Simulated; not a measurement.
# Rb2Br6Pt, a composed functional: a self-consistent calculation at fixed positions

Program: an electronic-structure code (development build), plane waves with its own PAW datasets. The cell is a known structure type with other elements put in, then strained and with its atoms displaced. It was generated, and needn't be a real material.

## Input

Lengths are in Å, energies in eV and positions fractional. Keys for the starting density, mixing and convergence are left out.

```yaml
crystal:
  lattice:
    - [0.031326, 5.208265, 5.115819]
    - [5.184562, -0.010372, 5.157517]
    - [5.116556, 5.181957, 0.057634]
  atoms:
    - { symbol: Rb, position: [0.236878, 0.318618, 0.244569] }
    - { symbol: Rb, position: [0.78257, 0.791439, 0.722965] }
    - { symbol: Br, position: [0.251927, 0.224436, 0.761203] }
    - { symbol: Br, position: [0.763372, 0.799996, 0.197385] }
    - { symbol: Br, position: [0.750961, 0.339764, 0.177343] }
    - { symbol: Br, position: [0.244282, 0.821015, 0.72687] }
    - { symbol: Br, position: [0.206547, 0.756685, 0.282103] }
    - { symbol: Br, position: [0.704038, 0.266733, 0.76068] }
    - { symbol: Pt, position: [0.040892, 0.000133, 0.94454] }
kpoints:
  mp_grid: { grid: [3, 3, 3], shift: [0.5, 0.0, 0.5] }
magnetization:
  spin_polarized: false
scf:
  occupations: { method: fermi_dirac }
  lower_state_search: "off"
hamiltonian:
  pseudopotentials: { kind: paw }
  xc: { exchange: { slater: 0.63, rpw86: 0.37 }, correlation: pbe }
basis:
  ecutwfc: 420
```

## Result

- Free energy: -35000.0411 eV per cell, -3888.8935 eV per atom (its zero depends on the PAW datasets)
- Energy extrapolated to zero smearing: -34999.9979 eV per cell
- Valence electrons: 78
- k-points at the start of the run: 14
- Spin: not polarised

Electrons near each atom are the smooth valence density's integral over a sphere (radii in Å: Rb 1.40, Br 1.40, Pt 1.40). The spheres may overlap, only waves up to 11 Å⁻¹ are summed, and the values aren't ionic charges.

| Atom | Electrons |
|---|---|
| Rb 1 | 7.44 |
| Rb 2 | 7.45 |
| Br 3 | 6.27 |
| Br 4 | 6.08 |
| Br 5 | 5.95 |
| Br 6 | 6.70 |
| Br 7 | 5.97 |
| Br 8 | 5.93 |
| Pt 9 | 17.42 |

Long-wave Fourier components of the smooth valence density, as its integral over the cell times exp(-iG·r), in electrons:

| h k l | d, Å | Re | Im |
|---|---|---|---|
| 0 1 0 | 5.990 | 16.1 | 0.45 |
| 1 1 1 | 5.974 | 16.8 | 1.08 |
| 1 0 0 | 5.925 | 17.5 | -3.90 |
| 0 0 1 | 5.885 | 16.7 | 5.95 |
| 1 0 1 | 5.200 | 11.3 | 3.36 |
| 0 1 1 | 5.134 | 11.5 | 8.75 |
| 1 1 0 | 5.107 | 11.5 | -0.06 |
| 1 -1 0 | 3.667 | 15.3 | -6.74 |
| 1 2 1 | 3.656 | 14.9 | 0.38 |
| 2 1 1 | 3.650 | 14.5 | -9.39 |
| 1 1 2 | 3.640 | 13.7 | 3.93 |
| 0 1 -1 | 3.638 | 11.7 | -13.1 |
| 1 0 -1 | 3.586 | 12.4 | -2.31 |
| 1 -1 1 | 3.136 | 14.6 | 1.25 |

This state isn't known to be the ground state.
